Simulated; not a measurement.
# InNd3NAg2O4Br2Sr2, a composed functional: a self-consistent calculation at fixed positions

Program: an electronic-structure code (development build), plane waves with its own PAW datasets. The cell is a stack of two films. It was generated, and needn't be a real material.

## Input

Lengths are in Å, energies in eV and positions fractional. Keys for the starting density, mixing and convergence are left out.

```yaml
crystal:
  lattice:
    - [5.136257, 0.012985, 0.133856]
    - [0.013131, 5.211969, 0.056433]
    - [0.314555, 0.13114, 12.622248]
  atoms:
    - { symbol: In, position: [0.039294, 0.477873, 0.090437] }
    - { symbol: Nd, position: [0.52478, 0.954645, 0.088579] }
    - { symbol: Nd, position: [0.02202, 0.988704, 0.276729] }
    - { symbol: Nd, position: [0.540641, 0.456334, 0.267938] }
    - { symbol: "N", position: [0.531542, 0.984986, 0.269441] }
    - { symbol: Ag, position: [0.839664, 0.673799, 0.666279] }
    - { symbol: Ag, position: [0.373279, 0.675785, 0.84442] }
    - { symbol: O, position: [0.086068, 0.880424, 0.757653] }
    - { symbol: O, position: [0.582907, 0.409268, 0.759778] }
    - { symbol: O, position: [0.103643, 0.413457, 0.758246] }
    - { symbol: O, position: [0.571225, 0.911001, 0.758271] }
    - { symbol: Br, position: [0.834053, 0.144572, 0.494009] }
    - { symbol: Br, position: [0.353234, 0.650127, 0.478738] }
    - { symbol: Sr, position: [0.824442, 0.140762, 0.875588] }
    - { symbol: Sr, position: [0.352436, 0.148183, 0.641231] }
kpoints:
  mp_grid: { grid: [4, 4, 2], shift: [0.5, 0.5, 0.0] }
magnetization:
  spin_polarized: false
scf:
  occupations: { method: fermi_dirac, width: 0.0913 }
  lower_state_search: "off"
hamiltonian:
  pseudopotentials: { kind: paw }
  xc: { exchange: { b88: 0.6, slater: 0.4 }, correlation: lda }
total_charge: -1
basis:
  ecutwfc: 420
```

## Result

- Free energy: -57964.6674 eV per cell, -3864.3112 eV per atom (its zero depends on the PAW datasets)
- Energy extrapolated to zero smearing: -57963.7712 eV per cell
- Valence electrons: 157
- k-points at the start of the run: 16
- Spin: not polarised

Electrons near each atom are the smooth valence density's integral over a sphere (radii in Å: In 1.40, Nd 1.40, N 1.02, Ag 1.40, O 0.95, Br 1.40, Sr 1.40). The spheres may overlap, only waves up to 11 Å⁻¹ are summed, and the values aren't ionic charges.

| Atom | Electrons |
|---|---|
| In 1 | 11.52 |
| Nd 2 | 11.68 |
| Nd 3 | 11.58 |
| Nd 4 | 11.60 |
| N 5 | 4.76 |
| Ag 6 | 18.14 |
| Ag 7 | 18.45 |
| O 8 | 5.60 |
| O 9 | 5.61 |
| O 10 | 5.53 |
| O 11 | 5.72 |
| Br 12 | 6.16 |
| Br 13 | 6.14 |
| Sr 14 | 8.24 |
| Sr 15 | 8.27 |

Long-wave Fourier components of the smooth valence density, as its integral over the cell times exp(-iG·r), in electrons:

| h k l | d, Å | Re | Im |
|---|---|---|---|
| 0 0 1 | 12.608 | 7.29 | 23.0 |
| 0 0 2 | 6.304 | -44.6 | -7.72 |
| 0 1 0 | 5.211 | -2.00 | 18.2 |
| 1 0 0 | 5.131 | -9.07 | 3.18 |
| 0 1 1 | 4.852 | -18.8 | -8.70 |
| 1 0 1 | 4.840 | -5.24 | -5.64 |
| 0 1 -1 | 4.781 | 15.3 | 12.3 |
| 1 0 -1 | 4.670 | -4.96 | -7.31 |
| 0 0 3 | 4.202 | -4.08 | -10.4 |
| 1 0 2 | 4.082 | 14.9 | -13.4 |
| 0 1 2 | 4.059 | 1.20 | -6.99 |
| 0 1 -2 | 3.976 | 1.91 | -11.6 |
| 1 0 -2 | 3.884 | -4.80 | 9.29 |
| 1 1 0 | 3.664 | 2.33 | -0.20 |

This state isn't known to be the ground state.
